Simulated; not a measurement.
# CePb3, a composed functional: a self-consistent calculation at fixed positions

Program: an electronic-structure code (development build), plane waves with its own PAW datasets. The cell is a known structure type with other elements put in, at an estimated volume. It was generated, and needn't be a real material.

## Input

Lengths are in Å, energies in eV and positions fractional. Keys for the starting density, mixing and convergence are left out.

```yaml
crystal:
  lattice:
    - [4.908197, 0.0, 0.0]
    - [0.0, 4.908197, 0.0]
    - [0.0, 0.0, 4.908197]
  atoms:
    - { symbol: Ce, position: [0.0, 0.0, 0.0] }
    - { symbol: Pb, position: [0.0, 0.5, 0.5] }
    - { symbol: Pb, position: [0.5, 0.0, 0.5] }
    - { symbol: Pb, position: [0.5, 0.5, 0.0] }
kpoints:
  mp_grid: { grid: [4, 4, 4], shift: [0.5, 0.5, 0.5] }
magnetization:
  spin_polarized: false
scf:
  occupations: { method: fermi_dirac }
  lower_state_search: "off"
hamiltonian:
  pseudopotentials: { kind: paw }
  xc: { exchange: b88, correlation: lda }
basis:
  ecutwfc: 420
```

## Result

- Free energy: -42809.2478 eV per cell, -10702.3120 eV per atom (its zero depends on the PAW datasets)
- Energy extrapolated to zero smearing: -42809.1127 eV per cell
- Valence electrons: 54
- k-points at the start of the run: 4
- Spin: not polarised

Electrons near each atom are the smooth valence density's integral over a sphere (radii in Å: Ce 1.40, Pb 1.40). The spheres may overlap, only waves up to 11 Å⁻¹ are summed, and the values aren't ionic charges.

| Atom | Electrons |
|---|---|
| Ce 1 | 9.36 |
| Pb 2 | 12.11 |
| Pb 3 | 12.11 |
| Pb 4 | 12.11 |

Long-wave Fourier components of the smooth valence density, as its integral over the cell times exp(-iG·r), in electrons:

| h k l | d, Å | Re | Im |
|---|---|---|---|
| 0 0 1 | 4.908 | -2.71 | 0.00 |
| 0 1 0 | 4.908 | -2.71 | 0.00 |
| 1 0 0 | 4.908 | -2.71 | 0.00 |
| 0 1 1 | 3.471 | -2.98 | 0.00 |
| 0 1 -1 | 3.471 | -2.98 | 0.00 |
| 1 0 1 | 3.471 | -2.98 | 0.00 |
| 1 0 -1 | 3.471 | -2.98 | 0.00 |
| 1 1 0 | 3.471 | -2.98 | 0.00 |
| 1 -1 0 | 3.471 | -2.98 | 0.00 |
| 1 1 1 | 2.834 | 25.3 | 0.00 |
| 1 1 -1 | 2.834 | 25.3 | 0.00 |
| 1 -1 1 | 2.834 | 25.3 | 0.00 |
| 1 -1 -1 | 2.834 | 25.3 | 0.00 |
| 0 0 2 | 2.454 | 20.6 | 0.00 |

This state isn't known to be the ground state.
